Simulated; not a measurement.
# Y2Cl2Mo2O8, PBE: a self-consistent calculation at fixed positions

Program: an electronic-structure code (development build), plane waves with its own PAW datasets. The cell is strained, with displaced atoms. It was generated, and needn't be a real material.

## Input

Lengths are in Å, energies in eV and positions fractional. Keys for the starting density, mixing and convergence are left out.

```yaml
crystal:
  lattice:
    - [4.967651, 3.523487, 0.0134]
    - [5.001258, -3.571007, -0.014219]
    - [1.964233, -0.034321, -6.601559]
  atoms:
    - { symbol: "Y", position: [0.222669, 0.223123, 0.890169] }
    - { symbol: "Y", position: [0.780285, 0.781093, 0.113945] }
    - { symbol: Cl, position: [0.005137, 0.007203, 0.237724] }
    - { symbol: Cl, position: [0.997217, 0.986825, 0.760539] }
    - { symbol: Mo, position: [0.370373, 0.368942, 0.257854] }
    - { symbol: Mo, position: [0.635972, 0.641381, 0.735975] }
    - { symbol: O, position: [0.302286, 0.296354, 0.534181] }
    - { symbol: O, position: [0.700224, 0.700399, 0.465659] }
    - { symbol: O, position: [0.464227, 0.465246, 0.798469] }
    - { symbol: O, position: [0.539995, 0.546712, 0.204621] }
    - { symbol: O, position: [0.512373, 0.883538, 0.850679] }
    - { symbol: O, position: [0.11687, 0.485814, 0.154874] }
    - { symbol: O, position: [0.494127, 0.106155, 0.151355] }
    - { symbol: O, position: [0.897538, 0.511881, 0.840632] }
kpoints:
  mp_grid: { grid: [3, 3, 3], shift: [0.0, 0.5, 0.5] }
magnetization:
  spin_polarized: false
scf:
  occupations: { method: fermi_dirac }
  lower_state_search: "off"
hamiltonian:
  pseudopotentials: { kind: paw }
  xc: pbe
basis:
  ecutwfc: 420
```

## Result

- Free energy: -24322.4118 eV per cell, -1737.3151 eV per atom (its zero depends on the PAW datasets)
- Energy extrapolated to zero smearing: -24322.4118 eV per cell
- Valence electrons: 112
- k-points at the start of the run: 14
- Spin: not polarised

Electrons near each atom are the smooth valence density's integral over a sphere (radii in Å: Y 1.40, Cl 1.28, Mo 1.40, O 0.95). The spheres may overlap, only waves up to 11 Å⁻¹ are summed, and the values aren't ionic charges.

| Atom | Electrons |
|---|---|
| Y 1 | 8.88 |
| Y 2 | 8.92 |
| Cl 3 | 6.28 |
| Cl 4 | 6.27 |
| Mo 5 | 14.70 |
| Mo 6 | 14.89 |
| O 7 | 5.67 |
| O 8 | 5.72 |
| O 9 | 5.88 |
| O 10 | 5.88 |
| O 11 | 5.85 |
| O 12 | 5.86 |
| O 13 | 5.79 |
| O 14 | 5.81 |

Long-wave Fourier components of the smooth valence density, as the integral over the cell of the density times exp(-iG·r), in electrons:

| h k l | d, Å | Re | Im |
|---|---|---|---|
| 0 0 1 | 6.601 | 17.9 | -0.17 |
| 0 1 0 | 5.715 | -16.7 | 1.23 |
| 1 0 0 | 5.677 | -17.3 | 0.21 |
| 1 1 0 | 4.777 | -22.8 | 0.30 |
| 0 1 1 | 4.757 | -5.32 | -0.23 |
| 1 0 1 | 4.700 | -5.12 | -0.01 |
| 1 1 1 | 4.532 | 18.4 | -0.25 |
| 1 0 -1 | 3.994 | 9.15 | -1.13 |
| 0 1 -1 | 3.986 | 10.2 | -0.12 |
| 1 -1 0 | 3.547 | 43.8 | 0.84 |
| 1 1 -1 | 3.433 | -28.9 | 1.32 |
| 0 0 2 | 3.301 | -28.0 | -0.66 |
| 1 1 2 | 3.171 | -3.94 | 0.27 |
| 1 -1 -1 | 3.135 | -6.41 | 0.95 |

This state isn't known to be the ground state.
